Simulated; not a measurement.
# Tm2Sn8, PBE: a self-consistent calculation at fixed positions

Program: an electronic-structure code (development build), plane waves with its own PAW datasets. The cell is a known structure type with other elements put in, at an estimated volume. It was generated, and needn't be a real material.

## Input

Lengths are in Å, energies in eV and positions fractional. Keys for the starting density, mixing and convergence are left out.

```yaml
crystal:
  lattice:
    - [6.83063933, 0.0, 0.0]
    - [0.0, 6.8090187, 0.0]
    - [3.29945841, 0.0, -5.94013793]
  atoms:
    - { symbol: Tm, position: [0.0, 0.0, 0.0], spin: 2.0 }
    - { symbol: Tm, position: [0.5, 0.5, 0.0], spin: 2.0 }
    - { symbol: Sn, position: [0.1007, 0.5, 0.7692] }
    - { symbol: Sn, position: [0.6007, 0.0, 0.7692] }
    - { symbol: Sn, position: [0.3993, 0.0, 0.2308] }
    - { symbol: Sn, position: [0.8993, 0.5, 0.2308] }
    - { symbol: Sn, position: [0.0, 0.2378, 0.5] }
    - { symbol: Sn, position: [0.5, 0.7378, 0.5] }
    - { symbol: Sn, position: [0.0, 0.7622, 0.5] }
    - { symbol: Sn, position: [0.5, 0.2622, 0.5] }
kpoints:
  mp_grid: { grid: [3, 3, 3], shift: [0.0, 0.0, 0.5] }
magnetization:
  spin_polarized: true
scf:
  occupations: { method: fermi_dirac }
hamiltonian:
  pseudopotentials: { kind: paw }
  xc: pbe
basis:
  ecutwfc: 420
```

## Result

- Free energy: -74016.3710 eV per cell, -7401.6371 eV per atom (its zero depends on the PAW datasets)
- Energy extrapolated to zero smearing: -74016.0761 eV per cell
- Valence electrons: 158
- k-points at the start of the run: 10
- Spin: collinear
- Total spin moment of the cell: about 2.4 μB

Electrons near each atom are the smooth valence density's integral over a sphere (radii in Å: Tm 1.40, Sn 1.40). The spheres may overlap, only waves up to 11 Å⁻¹ are summed, and the values aren't ionic charges. The spin moments are the program's own, from other spheres that don't overlap.

| Atom | Electrons | Spin moment, μB |
|---|---|---|
| Tm 1 | 20.71 | 1.19 |
| Tm 2 | 20.71 | 1.19 |
| Sn 3 | 12.40 | 0.00 |
| Sn 4 | 12.40 | 0.00 |
| Sn 5 | 12.40 | 0.00 |
| Sn 6 | 12.40 | 0.00 |
| Sn 7 | 12.31 | 0.00 |
| Sn 8 | 12.31 | 0.00 |
| Sn 9 | 12.31 | 0.00 |
| Sn 10 | 12.31 | 0.00 |

Long-wave Fourier components of the smooth valence density, as its integral over the cell times exp(-iG·r), in electrons:

| h k l | d, Å | Re | Im |
|---|---|---|---|
| 0 0 1 | 5.940 | -1.19 | 0.00 |
| 1 1 0 | 4.489 | 6.40 | 0.00 |
| 1 -1 0 | 4.489 | 6.40 | 0.00 |
| 1 1 1 | 4.447 | 5.11 | 0.00 |
| 1 -1 1 | 4.447 | 5.11 | 0.00 |
| 2 0 1 | 3.415 | 33.0 | 0.00 |
| 0 2 0 | 3.405 | 34.1 | 0.00 |
| 1 1 -1 | 3.081 | 45.8 | 0.00 |
| 1 -1 -1 | 3.081 | 45.8 | 0.00 |
| 1 1 2 | 3.040 | 55.4 | 0.00 |
| 1 -1 2 | 3.040 | 55.4 | 0.00 |
| 2 0 0 | 2.986 | 73.6 | 0.00 |
| 0 0 2 | 2.970 | 32.2 | 0.00 |
| 0 2 1 | 2.954 | 66.8 | 0.00 |

This state isn't known to be the ground state. An open f shell has many self-consistent states, and a run often ends in a higher one.
